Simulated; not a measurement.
# Mn4O7H4, PBE: a self-consistent calculation at fixed positions

Program: an electronic-structure code (development build), plane waves with its own PAW datasets. The cell is a crystal's, with a point defect. It was generated, and needn't be a real material.

## Input

Lengths are in Å, energies in eV and positions fractional. Keys for the starting density, mixing and convergence are left out.

```yaml
crystal:
  lattice:
    - [10.531044, -0.019984, -0.004293]
    - [-0.005379, 2.844635, -0.00377]
    - [-0.001833, -0.005979, 4.484405]
  atoms:
    - { symbol: Mn, position: [0.142889, 0.257834, 0.952132], spin: 4.5 }
    - { symbol: Mn, position: [0.35645, 0.750807, 0.447437], spin: 4.5 }
    - { symbol: Mn, position: [0.641739, 0.24441, 0.553706], spin: -4.5 }
    - { symbol: Mn, position: [0.860112, 0.740538, 0.046237], spin: -4.5 }
    - { symbol: O, position: [0.812209, 0.255352, 0.303221], spin: 0.0 }
    - { symbol: O, position: [0.310542, 0.246573, 0.202519], spin: 0.0 }
    - { symbol: O, position: [0.18603, 0.756749, 0.700286], spin: 0.0 }
    - { symbol: O, position: [0.930793, 0.254793, 0.797845], spin: 0.0 }
    - { symbol: O, position: [0.573407, 0.752941, 0.305668], spin: 0.0 }
    - { symbol: O, position: [0.425729, 0.254661, 0.690094], spin: 0.0 }
    - { symbol: O, position: [0.070341, 0.740998, 0.189639], spin: 0.0 }
    - { symbol: H, position: [0.895624, 0.255559, 0.613334], spin: 0.0 }
    - { symbol: H, position: [0.612798, 0.74414, 0.100713], spin: 0.0 }
    - { symbol: H, position: [0.399326, 0.24931, 0.888439], spin: 0.0 }
    - { symbol: H, position: [0.104696, 0.750079, 0.39271], spin: 0.0 }
kpoints:
  mp_grid: { grid: [2, 6, 4], shift: [0.5, 0.5, 0.0] }
magnetization:
  spin_polarized: true
scf:
  occupations: { method: fermi_dirac }
hamiltonian:
  pseudopotentials: { kind: paw }
  xc: pbe
total_charge: -1
basis:
  ecutwfc: 420
```

## Result

- Free energy: -19621.0021 eV per cell, -1308.0668 eV per atom (its zero depends on the PAW datasets)
- Energy extrapolated to zero smearing: -19620.9089 eV per cell
- Valence electrons: 107
- k-points at the start of the run: 24
- Spin: collinear
- Total spin moment of the cell: about -7.7 μB

Electrons near each atom are the smooth valence density's integral over a sphere (radii in Å: Mn 1.40, O 0.95, H 0.66). The spheres may overlap, only waves up to 11 Å⁻¹ are summed, and the values aren't ionic charges. The spin moments are the program's own, from other spheres that don't overlap.

| Atom | Electrons | Spin moment, μB |
|---|---|---|
| Mn 1 | 15.45 | -2.91 |
| Mn 2 | 15.46 | 2.97 |
| Mn 3 | 14.58 | -3.52 |
| Mn 4 | 15.19 | -2.74 |
| O 5 | 5.76 | -0.07 |
| O 6 | 5.80 | 0.02 |
| O 7 | 5.79 | -0.01 |
| O 8 | 6.01 | -0.02 |
| O 9 | 5.92 | -0.03 |
| O 10 | 6.00 | 0.00 |
| O 11 | 5.96 | -0.02 |
| H 12 | 1.26 | 0.00 |
| H 13 | 0.96 | 0.00 |
| H 14 | 1.17 | 0.00 |
| H 15 | 1.05 | -0.01 |

Long-wave Fourier components of the smooth valence density, as its integral over the cell times exp(-iG·r), in electrons:

| h k l | d, Å | Re | Im |
|---|---|---|---|
| 1 0 0 | 10.531 | 2.67 | -5.67 |
| 2 0 0 | 5.266 | -8.48 | 3.65 |
| 0 0 1 | 4.484 | -1.71 | -4.61 |
| 1 0 -1 | 4.127 | 27.7 | -3.55 |
| 1 0 1 | 4.125 | 35.4 | 0.45 |
| 3 0 0 | 3.510 | -3.52 | 2.67 |
| 2 0 -1 | 3.415 | -6.18 | -2.68 |
| 2 0 1 | 3.413 | 8.83 | 4.00 |
| 0 1 0 | 2.845 | -1.02 | -4.27 |
| 3 0 -1 | 2.765 | -26.5 | 4.23 |
| 3 0 1 | 2.763 | -29.3 | -3.20 |
| 1 -1 0 | 2.749 | -4.94 | -1.96 |
| 1 1 0 | 2.744 | 2.47 | 1.73 |
| 4 0 0 | 2.633 | -39.8 | -3.60 |

This state isn't known to be the ground state.
